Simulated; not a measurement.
# F2S2Er2, r2SCAN: a self-consistent calculation at fixed positions

Program: an electronic-structure code (development build), plane waves with its own PAW datasets. The cell is a slab in vacuum. It was generated, and needn't be a real material.

## Input

Lengths are in Å, energies in eV and positions fractional. Keys for the starting density, mixing and convergence are left out.

```yaml
crystal:
  lattice:
    - [3.633589, 0.0, 0.0]
    - [-0.007679, 6.604161, 0.0]
    - [0.0, 0.0, 19.0454828]
  atoms:
    - { symbol: F, position: [0.248623, 0.017511, 0.44983411], spin: 0.0 }
    - { symbol: F, position: [0.748572, 0.993555, 0.55035461], spin: 0.0 }
    - { symbol: S, position: [0.240404, 0.651069, 0.55369995], spin: 0.0 }
    - { symbol: S, position: [0.722158, 0.356825, 0.44630005], spin: 0.0 }
    - { symbol: Er, position: [0.254033, 0.238665, 0.54692862], spin: 3.0 }
    - { symbol: Er, position: [0.751307, 0.772419, 0.44732354], spin: -3.0 }
kpoints:
  mp_grid: { grid: [5, 3, 1], shift: [0.0, 0.5, 0.0] }
magnetization:
  spin_polarized: true
scf:
  occupations: { method: fermi_dirac }
hamiltonian:
  pseudopotentials: { kind: paw }
  xc: r2scan
efield:
  axis: 3
  dipole_correction: true
basis:
  ecutwfc: 500
```

## Result

- Free energy: -27638.9136 eV per cell, -4606.4856 eV per atom (its zero depends on the PAW datasets)
- Energy extrapolated to zero smearing: -27638.8747 eV per cell
- Valence electrons: 70
- k-points at the start of the run: 8
- Spin: collinear
- Total spin moment of the cell: about 0.1 μB

Electrons near each atom are the smooth valence density's integral over a sphere (radii in Å: F 0.96, S 1.32, Er 1.40). The spheres may overlap, only waves up to 11 Å⁻¹ are summed, and the values aren't ionic charges. The spin moments are the program's own, from other spheres that don't overlap.

| Atom | Electrons | Spin moment, μB |
|---|---|---|
| F 1 | 6.73 | 0.00 |
| F 2 | 6.72 | 0.00 |
| S 3 | 5.28 | -0.01 |
| S 4 | 5.32 | 0.01 |
| Er 5 | 19.75 | 2.84 |
| Er 6 | 19.72 | -2.80 |

Long-wave Fourier components of the smooth valence density, as the integral over the cell of the density times exp(-iG·r), in electrons:

| h k l | d, Å | Re | Im |
|---|---|---|---|
| 0 0 1 | 19.046 | -65.7 | -0.72 |
| 0 0 2 | 9.523 | 53.6 | 1.19 |
| 0 1 0 | 6.604 | 11.1 | -0.46 |
| 0 0 3 | 6.348 | -36.4 | -1.24 |
| 0 1 1 | 6.240 | -2.26 | 0.27 |
| 0 1 -1 | 6.240 | -18.9 | 1.02 |
| 0 1 2 | 5.427 | -6.59 | -0.45 |
| 0 1 -2 | 5.427 | 24.9 | -1.82 |
| 0 0 4 | 4.761 | 17.4 | 0.83 |
| 0 1 3 | 4.577 | 14.5 | 0.89 |
| 0 1 -3 | 4.577 | -28.0 | 2.68 |
| 0 1 4 | 3.862 | -20.7 | -1.41 |
| 0 1 -4 | 3.862 | 28.0 | -3.35 |
| 0 0 5 | 3.809 | 0.57 | -0.04 |

This state isn't known to be the ground state. An open f shell has many self-consistent states, and a run often ends in a higher one.
